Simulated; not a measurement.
# Ag2La2Sb4, a composed functional: a self-consistent calculation at fixed positions

Program: an electronic-structure code (development build), plane waves with its own PAW datasets. The cell is strained, with displaced atoms. It was generated, and needn't be a real material.

## Input

Lengths are in Å, energies in eV and positions fractional. Keys for the starting density, mixing and convergence are left out.

```yaml
crystal:
  lattice:
    - [4.397305, -0.015106, 0.029287]
    - [-0.015106, 4.468424, 0.08776]
    - [0.072476, 0.217176, 10.934352]
  atoms:
    - { symbol: Ag, position: [0.738126, 0.273399, 0.002121] }
    - { symbol: Ag, position: [0.249059, 0.690619, 0.982136] }
    - { symbol: La, position: [0.222352, 0.315929, 0.749024] }
    - { symbol: La, position: [0.710561, 0.728358, 0.235169] }
    - { symbol: Sb, position: [0.240373, 0.219126, 0.298406] }
    - { symbol: Sb, position: [0.740618, 0.774357, 0.667955] }
    - { symbol: Sb, position: [0.767376, 0.305538, 0.50422] }
    - { symbol: Sb, position: [0.246937, 0.808394, 0.507674] }
kpoints:
  mp_grid: { grid: [3, 3, 1], shift: [0, 0, 0] }
magnetization:
  spin_polarized: false
scf:
  occupations: { method: fermi_dirac, width: 0.0271 }
hamiltonian:
  pseudopotentials: { kind: paw }
  xc:
    exchange: hjs_pbesol
    correlation: pbesol
    exx: { coeff: 0.192, omega: 0.203 }
basis:
  ecutwfc: 420
```

## Result

The hybrid ran on the mesh above. Its free energy and density were then corrected to a 4×4×2 mesh, by adding the change that a PBEsol run showed between the two meshes.

- Free energy: -53153.0353 eV per cell, -6644.1294 eV per atom (its zero depends on the PAW datasets)
- Valence electrons: 120
- k-points at the start of the run: 5
- Spin: not polarised

Electrons near each atom are the smooth valence density's integral over a sphere (radii in Å: Ag 1.40, La 1.40, Sb 1.40). The spheres may overlap, only waves up to 11 Å⁻¹ are summed, and the values aren't ionic charges.

| Atom | Electrons |
|---|---|
| Ag 1 | 17.96 |
| Ag 2 | 17.97 |
| La 3 | 8.21 |
| La 4 | 8.17 |
| Sb 5 | 13.24 |
| Sb 6 | 13.35 |
| Sb 7 | 13.21 |
| Sb 8 | 13.24 |

Long-wave Fourier components of the smooth valence density, as its integral over the cell times exp(-iG·r), in electrons:

| h k l | d, Å | Re | Im |
|---|---|---|---|
| 0 0 1 | 10.927 | -2.34 | 1.71 |
| 0 0 2 | 5.464 | 25.6 | -3.68 |
| 0 1 0 | 4.466 | -7.44 | -0.48 |
| 1 0 0 | 4.397 | -0.06 | -0.29 |
| 0 1 1 | 4.192 | -19.8 | -5.14 |
| 1 0 1 | 4.098 | -8.69 | 0.00 |
| 0 1 -1 | 4.078 | 1.08 | 0.31 |
| 1 0 -1 | 4.060 | 3.80 | -2.77 |
| 0 0 3 | 3.642 | 24.7 | 12.4 |
| 0 1 2 | 3.527 | 5.33 | 0.10 |
| 1 0 2 | 3.448 | 18.3 | 4.41 |
| 1 0 -2 | 3.403 | -17.2 | 2.47 |
| 0 1 -2 | 3.393 | -18.1 | 2.69 |
| 1 -1 0 | 3.144 | -16.5 | -0.33 |

This state isn't known to be the ground state.
